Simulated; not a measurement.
# Cu2S2Nb2, a composed functional: a self-consistent calculation at fixed positions

Program: an electronic-structure code (development build), plane waves with its own PAW datasets. The cell is a known structure type with other elements put in, at an estimated volume. It was generated, and needn't be a real material.

## Input

Lengths are in Å, energies in eV and positions fractional. Keys for the starting density, mixing and convergence are left out.

```yaml
crystal:
  lattice:
    - [3.62590717, 0.0, 0.0]
    - [0.0, 3.62590717, 0.0]
    - [0.0, 0.0, 6.59479247]
  atoms:
    - { symbol: Cu, position: [0.75, 0.25, 0.0], spin: 1.0 }
    - { symbol: Cu, position: [0.25, 0.75, 0.0], spin: -1.0 }
    - { symbol: S, position: [0.25, 0.25, 0.6449] }
    - { symbol: S, position: [0.75, 0.75, 0.3551] }
    - { symbol: Nb, position: [0.25, 0.25, 0.22864], spin: 1.0 }
    - { symbol: Nb, position: [0.75, 0.75, 0.77136], spin: -1.0 }
kpoints:
  mp_grid: { grid: [3, 3, 2], shift: [0, 0, 0] }
magnetization:
  spin_polarized: true
scf:
  occupations: { method: fermi_dirac }
hamiltonian:
  pseudopotentials: { kind: paw }
  xc: { exchange: pbesol, correlation: pbesol, exx: { coeff: 0.179 } }
basis:
  ecutwfc: 420
```

## Result

The hybrid ran on the mesh above. Its free energy and density were then corrected to a 5×5×3 mesh, by adding the change that a PBEsol run showed between the two meshes.

- Free energy: -23984.5583 eV per cell, -3997.4264 eV per atom (its zero depends on the PAW datasets)
- Valence electrons: 76
- k-points at the start of the run: 8
- Spin: collinear
- Total spin moment of the cell: about -0.6 μB

Electrons near each atom are the smooth valence density's integral over a sphere (radii in Å: Cu 1.40, S 1.32, Nb 1.40). The spheres may overlap, only waves up to 11 Å⁻¹ are summed, and the values aren't ionic charges. The spin moments are the program's own, from other spheres that don't overlap.

| Atom | Electrons | Spin moment, μB |
|---|---|---|
| Cu 1 | 19.52 | -0.05 |
| Cu 2 | 19.52 | -0.05 |
| S 3 | 5.40 | -0.02 |
| S 4 | 5.40 | 0.04 |
| Nb 5 | 11.57 | -0.03 |
| Nb 6 | 11.57 | -0.32 |

Long-wave Fourier components of the smooth valence density, as its integral over the cell times exp(-iG·r), in electrons:

| h k l | d, Å | Re | Im |
|---|---|---|---|
| 0 0 1 | 6.595 | 32.5 | 0.00 |
| 0 0 2 | 3.297 | 14.7 | 0.00 |
| 0 1 1 | 3.177 | -9.72 | 0.00 |
| 0 1 -1 | 3.177 | 9.72 | 0.00 |
| 1 0 1 | 3.177 | -9.72 | 0.00 |
| 1 0 -1 | 3.177 | 9.72 | 0.00 |
| 1 1 0 | 2.564 | 12.0 | 0.00 |
| 1 -1 0 | 2.564 | -12.0 | 0.00 |
| 0 1 2 | 2.439 | -5.99 | 0.00 |
| 0 1 -2 | 2.439 | 5.99 | 0.00 |
| 1 0 2 | 2.439 | -5.99 | 0.00 |
| 1 0 -2 | 2.439 | 5.99 | 0.00 |
| 1 1 1 | 2.390 | 26.4 | 0.00 |
| 1 1 -1 | 2.390 | 26.4 | 0.00 |

This state isn't known to be the ground state.
